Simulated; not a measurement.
# TaRh3, r2SCANh: a self-consistent calculation at fixed positions

Program: an electronic-structure code (development build), plane waves with its own PAW datasets. The cell is a known structure type with other elements put in, at an estimated volume. It was generated, and needn't be a real material.

## Input

Lengths are in Å, energies in eV and positions fractional. Keys for the starting density, mixing and convergence are left out.

```yaml
crystal:
  lattice:
    - [3.855683, 0.0, 0.0]
    - [0.0, 3.855683, 0.0]
    - [0.0, 0.0, 3.855683]
  atoms:
    - { symbol: Ta, position: [0.0, 0.0, 0.0] }
    - { symbol: Rh, position: [0.0, 0.5, 0.5] }
    - { symbol: Rh, position: [0.5, 0.0, 0.5] }
    - { symbol: Rh, position: [0.5, 0.5, 0.0] }
kpoints:
  mp_grid: { grid: [3, 3, 3], shift: [0, 0, 0] }
magnetization:
  spin_polarized: false
scf:
  occupations: { method: fermi_dirac }
hamiltonian:
  pseudopotentials: { kind: paw }
  xc: r2scanh
basis:
  ecutwfc: 500
```

## Result

The hybrid ran on the mesh above. Its free energy and density were then corrected to a 5×5×5 mesh, by adding the change that an r2SCAN run showed between the two meshes.

- Free energy: -29189.1591 eV per cell, -7297.2898 eV per atom (its zero depends on the PAW datasets)
- Valence electrons: 64
- k-points at the start of the run: 4
- Spin: not polarised

Electrons near each atom are the smooth valence density's integral over a sphere (radii in Å: Ta 1.40, Rh 1.40). The spheres may overlap, only waves up to 11 Å⁻¹ are summed, and the values aren't ionic charges.

| Atom | Electrons |
|---|---|
| Ta 1 | 11.24 |
| Rh 2 | 16.58 |
| Rh 3 | 16.58 |
| Rh 4 | 16.58 |

Long-wave Fourier components of the smooth valence density, as its integral over the cell times exp(-iG·r), in electrons:

| h k l | d, Å | Re | Im |
|---|---|---|---|
| 0 0 1 | 3.856 | -4.43 | 0.00 |
| 0 1 0 | 3.856 | -4.43 | 0.00 |
| 1 0 0 | 3.856 | -4.43 | 0.00 |
| 0 1 1 | 2.726 | -4.08 | 0.00 |
| 0 1 -1 | 2.726 | -4.08 | 0.00 |
| 1 0 1 | 2.726 | -4.08 | 0.00 |
| 1 0 -1 | 2.726 | -4.08 | 0.00 |
| 1 1 0 | 2.726 | -4.08 | 0.00 |
| 1 -1 0 | 2.726 | -4.08 | 0.00 |
| 1 1 1 | 2.226 | 27.3 | 0.00 |
| 1 1 -1 | 2.226 | 27.3 | 0.00 |
| 1 -1 1 | 2.226 | 27.3 | 0.00 |
| 1 -1 -1 | 2.226 | 27.3 | 0.00 |
| 0 0 2 | 1.928 | 21.9 | 0.00 |

This state isn't known to be the ground state.
